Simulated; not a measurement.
# La4Tl2, r2SCAN: a self-consistent calculation at fixed positions

Program: an electronic-structure code (development build), plane waves with its own PAW datasets. The cell is a known structure type with other elements put in, at an estimated volume. It was generated, and needn't be a real material.

## Input

Lengths are in Å, energies in eV and positions fractional. Keys for the starting density, mixing and convergence are left out.

```yaml
crystal:
  lattice:
    - [5.496727, 0.0, 0.0]
    - [-2.748363, 4.760307, 0.0]
    - [0.0, 0.0, 6.848216]
  atoms:
    - { symbol: La, position: [0.3333, 0.6667, 0.75] }
    - { symbol: La, position: [0.6666, 0.3333, 0.25] }
    - { symbol: Tl, position: [0.3333, 0.6667, 0.25] }
    - { symbol: Tl, position: [0.6666, 0.3333, 0.75] }
    - { symbol: La, position: [0.0, 0.0, 0.0] }
    - { symbol: La, position: [0.0, 0.0, 0.5] }
kpoints:
  mp_grid: { grid: [4, 4, 3], shift: [0.0, 0.0, 0.5] }
magnetization:
  spin_polarized: false
scf:
  occupations: { method: gaussian, width: 0.0755 }
  lower_state_search: "off"
hamiltonian:
  pseudopotentials: { kind: paw }
  xc: r2scan
basis:
  ecutwfc: 500
```

## Result

- Free energy: -47978.0934 eV per cell, -7996.3489 eV per atom (its zero depends on the PAW datasets)
- Energy extrapolated to zero smearing: -47978.0855 eV per cell
- Valence electrons: 70
- k-points at the start of the run: 14
- Spin: not polarised

Electrons near each atom are the smooth valence density's integral over a sphere (radii in Å: La 1.40, Tl 1.40). The spheres may overlap, only waves up to 11 Å⁻¹ are summed, and the values aren't ionic charges.

| Atom | Electrons |
|---|---|
| La 1 | 8.29 |
| La 2 | 8.29 |
| Tl 3 | 11.51 |
| Tl 4 | 11.51 |
| La 5 | 8.29 |
| La 6 | 8.29 |

Long-wave Fourier components of the smooth valence density, as its integral over the cell times exp(-iG·r), in electrons:

| h k l | d, Å | Re | Im |
|---|---|---|---|
| 0 1 0 | 4.760 | -3.01 | 0.00 |
| 1 0 0 | 4.760 | -3.02 | -0.01 |
| 1 -1 0 | 4.760 | -3.02 | -0.01 |
| 0 1 1 | 3.909 | 5.38 | 0.00 |
| 0 1 -1 | 3.909 | -5.38 | 0.00 |
| 1 0 1 | 3.909 | -5.38 | 0.00 |
| 1 0 -1 | 3.909 | 5.38 | 0.00 |
| 1 -1 1 | 3.909 | 5.38 | 0.00 |
| 1 -1 -1 | 3.909 | -5.38 | 0.00 |
| 0 0 2 | 3.424 | -16.0 | 0.00 |
| 0 1 2 | 2.780 | 16.5 | 0.00 |
| 0 1 -2 | 2.780 | 16.5 | 0.00 |
| 1 0 2 | 2.780 | 16.5 | 0.00 |
| 1 0 -2 | 2.780 | 16.5 | 0.00 |

This state isn't known to be the ground state.
